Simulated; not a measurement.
# V6Sb2, a composed functional: a self-consistent calculation at fixed positions

Program: an electronic-structure code (development build), plane waves with its own PAW datasets. The cell matches entry 1527515 of the Crystallography Open Database, at 1.046 times its volume per atom.

## Input

Lengths are in Å, energies in eV and positions fractional. Keys for the starting density, mixing and convergence are left out.

```yaml
crystal:
  lattice:
    - [4.97459, 0.0, 0.0]
    - [0.0, 4.97459, 0.0]
    - [0.0, 0.0, 4.97459]
  atoms:
    - { symbol: V, position: [0.25, 0.0, 0.5] }
    - { symbol: V, position: [0.5, 0.75, 0.0] }
    - { symbol: V, position: [0.75, 0.0, 0.5] }
    - { symbol: V, position: [0.5, 0.25, 0.0] }
    - { symbol: V, position: [0.0, 0.5, 0.75] }
    - { symbol: V, position: [0.0, 0.5, 0.25] }
    - { symbol: Sb, position: [0.0, 0.0, 0.0] }
    - { symbol: Sb, position: [0.5, 0.5, 0.5] }
kpoints:
  mp_grid: { grid: [4, 4, 4], shift: [0.5, 0.5, 0.5] }
magnetization:
  spin_polarized: false
scf:
  occupations: { method: cold, width: 0.0321 }
  lower_state_search: "off"
hamiltonian:
  pseudopotentials: { kind: paw }
  xc: { exchange: r2scan, correlation: pbe }
basis:
  ecutwfc: 500
```

## Result

- Free energy: -30499.9866 eV per cell, -3812.4983 eV per atom (its zero depends on the PAW datasets)
- Energy extrapolated to zero smearing: -30499.9866 eV per cell
- Valence electrons: 108
- k-points at the start of the run: 4
- Spin: not polarised

Electrons near each atom are the smooth valence density's integral over a sphere (radii in Å: V 1.40, Sb 1.40). The spheres may overlap, only waves up to 11 Å⁻¹ are summed, and the values aren't ionic charges.

| Atom | Electrons |
|---|---|
| V 1 | 12.31 |
| V 2 | 12.31 |
| V 3 | 12.31 |
| V 4 | 12.31 |
| V 5 | 12.31 |
| V 6 | 12.31 |
| Sb 7 | 13.50 |
| Sb 8 | 13.50 |

Long-wave Fourier components of the smooth valence density, as its integral over the cell times exp(-iG·r), in electrons:

| h k l | d, Å | Re | Im |
|---|---|---|---|
| 0 1 1 | 3.518 | 1.37 | 0.00 |
| 0 1 -1 | 3.518 | 1.37 | 0.00 |
| 1 0 1 | 3.518 | 1.37 | 0.00 |
| 1 0 -1 | 3.518 | 1.37 | 0.00 |
| 1 1 0 | 3.518 | 1.37 | 0.00 |
| 1 -1 0 | 3.518 | 1.37 | 0.00 |
| 0 0 2 | 2.487 | 29.3 | 0.00 |
| 0 2 0 | 2.487 | 29.3 | 0.00 |
| 2 0 0 | 2.487 | 29.3 | 0.00 |
| 0 1 2 | 2.225 | 25.3 | 0.00 |
| 0 1 -2 | 2.225 | 25.3 | 0.00 |
| 0 2 1 | 2.225 | -25.3 | 0.00 |
| 0 2 -1 | 2.225 | -25.3 | 0.00 |
| 1 0 2 | 2.225 | -25.3 | 0.00 |

This state isn't known to be the ground state.
